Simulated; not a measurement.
# Y2As2O8, PBE: a self-consistent calculation at fixed positions

Program: an electronic-structure code (development build), plane waves with its own PAW datasets. The cell is strained, with displaced atoms. It was generated, and needn't be a real material.

## Input

Lengths are in Å, energies in eV and positions fractional. Keys for the starting density, mixing and convergence are left out.

```yaml
crystal:
  lattice:
    - [-3.296718, 3.306791, 3.005214]
    - [3.32426, -3.305847, 3.034447]
    - [3.30328, 3.312409, -3.004177]
  atoms:
    - { symbol: "Y", position: [0.012057, 0.01185, 0.013713] }
    - { symbol: "Y", position: [0.747502, 0.254543, 0.479947] }
    - { symbol: As, position: [0.500986, 0.515753, 0.999039] }
    - { symbol: As, position: [0.233314, 0.748732, 0.499713] }
    - { symbol: O, position: [0.486569, 0.311333, 0.19341] }
    - { symbol: O, position: [0.053908, 0.376469, 0.339858] }
    - { symbol: O, position: [0.147117, 0.325843, 0.815798] }
    - { symbol: O, position: [0.074685, 0.731919, 0.67959] }
    - { symbol: O, position: [0.252146, 0.94604, 0.314129] }
    - { symbol: O, position: [0.697287, 0.511375, 0.816389] }
    - { symbol: O, position: [0.604653, 0.936623, 0.684461] }
    - { symbol: O, position: [0.687719, 0.869354, 0.168601] }
kpoints:
  mp_grid: { grid: [4, 4, 4], shift: [0.0, 0.5, 0.5] }
magnetization:
  spin_polarized: false
scf:
  occupations: { method: fermi_dirac }
  lower_state_search: "off"
hamiltonian:
  pseudopotentials: { kind: paw }
  xc: pbe
basis:
  ecutwfc: 420
```

## Result

- Free energy: -21952.3734 eV per cell, -1829.3644 eV per atom (its zero depends on the PAW datasets)
- Energy extrapolated to zero smearing: -21952.3734 eV per cell
- Valence electrons: 100
- k-points at the start of the run: 32
- Spin: not polarised

Electrons near each atom are the smooth valence density's integral over a sphere (radii in Å: Y 1.40, As 1.40, O 0.95). The spheres may overlap, only waves up to 11 Å⁻¹ are summed, and the values aren't ionic charges.

| Atom | Electrons |
|---|---|
| Y 1 | 9.49 |
| Y 2 | 9.67 |
| As 3 | 17.45 |
| As 4 | 17.81 |
| O 5 | 5.88 |
| O 6 | 5.97 |
| O 7 | 5.98 |
| O 8 | 6.13 |
| O 9 | 5.90 |
| O 10 | 5.88 |
| O 11 | 5.88 |
| O 12 | 6.02 |

Long-wave Fourier components of the smooth valence density, as the integral over the cell of the density times exp(-iG·r), in electrons:

| h k l | d, Å | Re | Im |
|---|---|---|---|
| 0 0 1 | 4.688 | -0.59 | -1.10 |
| 1 -1 0 | 4.679 | -0.74 | -0.43 |
| 0 1 0 | 4.484 | -5.27 | 4.97 |
| 1 0 0 | 4.462 | -3.70 | -5.76 |
| 0 1 -1 | 4.461 | -1.31 | -0.63 |
| 1 0 -1 | 4.444 | -7.59 | 5.62 |
| 1 -1 -1 | 3.314 | 40.4 | 3.38 |
| 1 -1 1 | 3.310 | 38.6 | 1.19 |
| 1 1 -1 | 3.020 | 0.14 | -0.11 |
| 0 1 1 | 2.671 | -12.0 | -11.6 |
| 1 -2 0 | 2.667 | -11.8 | 10.7 |
| 1 0 1 | 2.665 | -12.0 | 11.3 |
| 1 -2 1 | 2.661 | -12.3 | -13.9 |
| 0 1 -2 | 2.656 | -14.4 | 14.4 |

This state isn't known to be the ground state.
